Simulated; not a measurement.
# BaAs2Pr2, a composed functional: a self-consistent calculation at fixed positions

Program: an electronic-structure code (development build), plane waves with its own PAW datasets. The cell is a known structure type with other elements put in, at an estimated volume. It was generated, and needn't be a real material.

## Input

Lengths are in Å, energies in eV and positions fractional. Keys for the starting density, mixing and convergence are left out.

```yaml
crystal:
  lattice:
    - [0.0, 4.349111, 0.0]
    - [4.349111, 0.0, 0.0]
    - [2.174555, 2.174555, -7.14787]
  atoms:
    - { symbol: Ba, position: [0.0, 0.0, 0.0] }
    - { symbol: As, position: [0.3542, 0.3542, 0.2916] }
    - { symbol: As, position: [0.6458, 0.6458, 0.7084] }
    - { symbol: Pr, position: [0.75, 0.25, 0.5] }
    - { symbol: Pr, position: [0.25, 0.75, 0.5] }
kpoints:
  mp_grid: { grid: [4, 4, 3], shift: [0.0, 0.0, 0.5] }
magnetization:
  spin_polarized: false
scf:
  occupations: { method: fermi_dirac, width: 0.069 }
  lower_state_search: "off"
hamiltonian:
  pseudopotentials: { kind: paw }
  xc: { exchange: { pbe: 0.59, rpbe: 0.41 }, correlation: vwn5 }
basis:
  ecutwfc: 420
```

## Result

- Free energy: -29823.3232 eV per cell, -5964.6646 eV per atom (its zero depends on the PAW datasets)
- Energy extrapolated to zero smearing: -29823.1978 eV per cell
- Valence electrons: 66
- k-points at the start of the run: 17
- Spin: not polarised

Electrons near each atom are the smooth valence density's integral over a sphere (radii in Å: Ba 1.40, As 1.40, Pr 1.40). The spheres may overlap, only waves up to 11 Å⁻¹ are summed, and the values aren't ionic charges.

| Atom | Electrons |
|---|---|
| Ba 1 | 7.36 |
| As 2 | 14.58 |
| As 3 | 14.58 |
| Pr 4 | 10.99 |
| Pr 5 | 10.99 |

Long-wave Fourier components of the smooth valence density, as its integral over the cell times exp(-iG·r), in electrons:

| h k l | d, Å | Re | Im |
|---|---|---|---|
| 0 0 1 | 7.148 | -21.3 | 0.00 |
| 0 1 0 | 4.161 | -9.34 | 0.00 |
| 0 1 1 | 4.161 | -9.34 | 0.00 |
| 1 0 0 | 4.161 | -9.34 | 0.00 |
| 1 0 1 | 4.161 | -9.34 | 0.00 |
| 0 0 2 | 3.574 | -1.02 | 0.00 |
| 0 1 2 | 3.212 | 23.4 | 0.00 |
| 0 1 -1 | 3.212 | 23.4 | 0.00 |
| 1 0 2 | 3.212 | 23.4 | 0.00 |
| 1 0 -1 | 3.212 | 23.4 | 0.00 |
| 1 1 1 | 3.075 | 12.7 | 0.00 |
| 1 -1 0 | 3.075 | 12.7 | 0.00 |
| 1 1 0 | 2.825 | 8.34 | 0.00 |
| 1 1 2 | 2.825 | 8.35 | 0.00 |

This state isn't known to be the ground state.
